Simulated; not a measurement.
# Zr6Cr2Fe, PBE: a self-consistent calculation at fixed positions

Program: an electronic-structure code (development build), plane waves with its own PAW datasets. The cell is a known structure type with other elements put in, at an estimated volume. It was generated, and needn't be a real material.

## Input

Lengths are in Å, energies in eV and positions fractional. Keys for the starting density, mixing and convergence are left out.

```yaml
crystal:
  lattice:
    - [7.91916867, 0.0, 0.0]
    - [-3.95958383, 6.85820367, 0.0]
    - [0.0, 0.0, 3.35965053]
  atoms:
    - { symbol: Zr, position: [0.2531, 0.0, 0.5] }
    - { symbol: Zr, position: [0.7469, 0.7469, 0.5] }
    - { symbol: Zr, position: [0.0, 0.2531, 0.5] }
    - { symbol: Cr, position: [0.3333, 0.6667, 0.5], spin: 3.0 }
    - { symbol: Cr, position: [0.6667, 0.3333, 0.5], spin: 3.0 }
    - { symbol: Fe, position: [0.0, 0.0, 0.0], spin: 4.0 }
    - { symbol: Zr, position: [0.6035, 0.0, 0.0] }
    - { symbol: Zr, position: [0.3965, 0.3965, 0.0] }
    - { symbol: Zr, position: [0.0, 0.6035, 0.0] }
kpoints:
  mp_grid: { grid: [3, 3, 5], shift: [0.0, 0.0, 0.5] }
magnetization:
  spin_polarized: true
scf:
  occupations: { method: fermi_dirac }
hamiltonian:
  pseudopotentials: { kind: paw }
  xc: pbe
basis:
  ecutwfc: 420
```

## Result

- Free energy: -36338.3635 eV per cell, -4037.5959 eV per atom (its zero depends on the PAW datasets)
- Energy extrapolated to zero smearing: -36338.1596 eV per cell
- Valence electrons: 116
- k-points at the start of the run: 12
- Spin: collinear
- Total spin moment of the cell: about 3.9 μB

Electrons near each atom are the smooth valence density's integral over a sphere (radii in Å: Zr 1.40, Cr 1.40, Fe 1.40). The spheres may overlap, only waves up to 11 Å⁻¹ are summed, and the values aren't ionic charges. The spin moments are the program's own, from other spheres that don't overlap.

| Atom | Electrons | Spin moment, μB |
|---|---|---|
| Zr 1 | 10.11 | -0.05 |
| Zr 2 | 10.11 | -0.05 |
| Zr 3 | 10.11 | -0.05 |
| Cr 4 | 13.19 | 2.66 |
| Cr 5 | 13.19 | 2.66 |
| Fe 6 | 16.02 | -0.38 |
| Zr 7 | 10.00 | -0.18 |
| Zr 8 | 10.00 | -0.18 |
| Zr 9 | 10.00 | -0.18 |

Long-wave Fourier components of the smooth valence density, as its integral over the cell times exp(-iG·r), in electrons:

| h k l | d, Å | Re | Im |
|---|---|---|---|
| 0 1 0 | 6.858 | 5.92 | 0.00 |
| 1 0 0 | 6.858 | 5.92 | 0.00 |
| 1 -1 0 | 6.858 | 5.91 | 0.00 |
| 1 1 0 | 3.960 | 16.7 | 1.09 |
| 1 -2 0 | 3.960 | 16.7 | 1.09 |
| 2 -1 0 | 3.960 | 16.7 | -1.09 |
| 0 2 0 | 3.429 | 5.81 | 0.00 |
| 2 0 0 | 3.429 | 5.81 | 0.00 |
| 2 -2 0 | 3.429 | 5.83 | 0.00 |
| 0 0 1 | 3.360 | -8.07 | 0.00 |
| 0 1 1 | 3.017 | 11.8 | 0.00 |
| 0 1 -1 | 3.017 | 11.8 | 0.00 |
| 1 0 1 | 3.017 | 11.8 | 0.00 |
| 1 0 -1 | 3.017 | 11.8 | 0.00 |

This state isn't known to be the ground state.
